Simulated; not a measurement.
# Mo6Si2, r2SCAN: a self-consistent calculation at fixed positions

Program: an electronic-structure code (development build), plane waves with its own PAW datasets. The cell is a crystal's, with a point defect. It was generated, and needn't be a real material.

## Input

Lengths are in Å, energies in eV and positions fractional. Keys for the starting density, mixing and convergence are left out.

```yaml
crystal:
  lattice:
    - [4.872728, 0.001521, 0.019616]
    - [0.001521, 4.85114, -0.0111]
    - [0.019616, -0.0111, 4.867731]
  atoms:
    - { symbol: Mo, position: [0.254071, 0.001829, 0.498198] }
    - { symbol: Mo, position: [0.502221, 0.751589, 0.000699] }
    - { symbol: Mo, position: [0.745588, 0.990429, 0.504562] }
    - { symbol: Mo, position: [0.498553, 0.243633, 0.994265] }
    - { symbol: Si, position: [0.016376, 0.502994, 0.748892] }
    - { symbol: Mo, position: [0.997996, 0.506156, 0.255806] }
    - { symbol: Mo, position: [0.008702, 0.987588, 0.010124] }
    - { symbol: Si, position: [0.501765, 0.49917, 0.504636] }
kpoints:
  mp_grid: { grid: [4, 4, 4], shift: [0.5, 0.0, 0.5] }
magnetization:
  spin_polarized: false
scf:
  occupations: { method: cold, width: 0.0425 }
  lower_state_search: "off"
hamiltonian:
  pseudopotentials: { kind: paw }
  xc: r2scan
basis:
  ecutwfc: 500
```

## Result

- Free energy: -31083.7664 eV per cell, -3885.4708 eV per atom (its zero depends on the PAW datasets)
- Energy extrapolated to zero smearing: -31083.7668 eV per cell
- Valence electrons: 92
- k-points at the start of the run: 32
- Spin: not polarised

Electrons near each atom are the smooth valence density's integral over a sphere (radii in Å: Mo 1.40, Si 1.40). The spheres may overlap, only waves up to 11 Å⁻¹ are summed, and the values aren't ionic charges.

| Atom | Electrons |
|---|---|
| Mo 1 | 13.10 |
| Mo 2 | 13.12 |
| Mo 3 | 13.08 |
| Mo 4 | 13.08 |
| Si 5 | 3.74 |
| Mo 6 | 12.99 |
| Mo 7 | 13.11 |
| Si 8 | 3.76 |

Long-wave Fourier components of the smooth valence density, as its integral over the cell times exp(-iG·r), in electrons:

| h k l | d, Å | Re | Im |
|---|---|---|---|
| 1 0 0 | 4.873 | -0.55 | -0.64 |
| 0 0 1 | 4.868 | 8.12 | -8.63 |
| 0 1 0 | 4.851 | 17.5 | 1.86 |
| 1 0 1 | 3.458 | -7.32 | -8.76 |
| 0 1 -1 | 3.444 | -7.22 | -6.60 |
| 1 1 0 | 3.439 | -1.81 | 0.58 |
| 1 -1 0 | 3.437 | -0.20 | -1.53 |
| 1 0 -1 | 3.430 | -7.06 | 7.79 |
| 0 1 1 | 3.428 | -5.79 | 7.12 |
| 1 -1 1 | 2.819 | 5.70 | 4.96 |
| 1 1 1 | 2.812 | 6.48 | 6.03 |
| 1 1 -1 | 2.805 | 7.43 | -5.65 |
| 1 -1 -1 | 2.796 | 6.67 | -6.75 |
| 2 0 0 | 2.436 | 12.9 | -0.70 |

This state isn't known to be the ground state.
